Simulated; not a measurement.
# NiV2Se3, r2SCAN: a self-consistent calculation at fixed positions

Program: an electronic-structure code (development build), plane waves with its own PAW datasets. The cell is a crystal's, with a point defect. It was generated, and needn't be a real material.

## Input

Lengths are in Å, energies in eV and positions fractional. Keys for the starting density, mixing and convergence are left out.

```yaml
crystal:
  lattice:
    - [-0.000908, 3.456743, 0.017063]
    - [3.163615, -1.729182, -0.074526]
    - [0.559532, -0.057399, -11.57127]
  atoms:
    - { symbol: Ni, position: [0.998514, 0.97466, 0.005274] }
    - { symbol: V, position: [0.912473, 0.911918, 0.740817] }
    - { symbol: V, position: [0.035195, 0.065269, 0.261495] }
    - { symbol: Se, position: [0.341257, 0.681448, 0.633802] }
    - { symbol: Se, position: [0.680737, 0.30865, 0.365691] }
    - { symbol: Se, position: [0.660793, 0.331275, 0.890612] }
kpoints:
  mp_grid: { grid: [6, 6, 2], shift: [0.5, 0.5, 0.0] }
magnetization:
  spin_polarized: false
scf:
  occupations: { method: fermi_dirac }
  lower_state_search: "off"
hamiltonian:
  pseudopotentials: { kind: paw }
  xc: r2scan
basis:
  ecutwfc: 500
```

## Result

- Free energy: -28113.5869 eV per cell, -4685.5978 eV per atom (its zero depends on the PAW datasets)
- Energy extrapolated to zero smearing: -28113.4349 eV per cell
- Valence electrons: 92
- k-points at the start of the run: 36
- Spin: not polarised

Electrons near each atom are the smooth valence density's integral over a sphere (radii in Å: Ni 1.38, V 1.40, Se 1.40). The spheres may overlap, only waves up to 11 Å⁻¹ are summed, and the values aren't ionic charges.

| Atom | Electrons |
|---|---|
| Ni 1 | 17.36 |
| V 2 | 12.42 |
| V 3 | 12.14 |
| Se 4 | 15.35 |
| Se 5 | 15.31 |
| Se 6 | 15.24 |

Long-wave Fourier components of the smooth valence density, as its integral over the cell times exp(-iG·r), in electrons:

| h k l | d, Å | Re | Im |
|---|---|---|---|
| 0 0 1 | 11.557 | 7.28 | 9.23 |
| 0 0 2 | 5.778 | -6.26 | 13.1 |
| 0 0 3 | 3.852 | 33.3 | 9.46 |
| 0 1 0 | 3.156 | 14.7 | -6.68 |
| 0 1 1 | 3.100 | -2.82 | -10.1 |
| 1 0 0 | 3.032 | 12.5 | 12.7 |
| 1 -1 0 | 3.032 | 11.3 | -8.69 |
| 0 1 -1 | 2.993 | 30.6 | -0.24 |
| 1 -1 -1 | 2.963 | 22.2 | -8.13 |
| 1 0 1 | 2.950 | 17.1 | 0.55 |
| 1 0 -1 | 2.915 | 12.7 | 12.5 |
| 1 -1 1 | 2.903 | 11.9 | -12.4 |
| 0 0 4 | 2.889 | -1.71 | 1.61 |
| 0 1 2 | 2.854 | 28.5 | -5.70 |

This state isn't known to be the ground state.
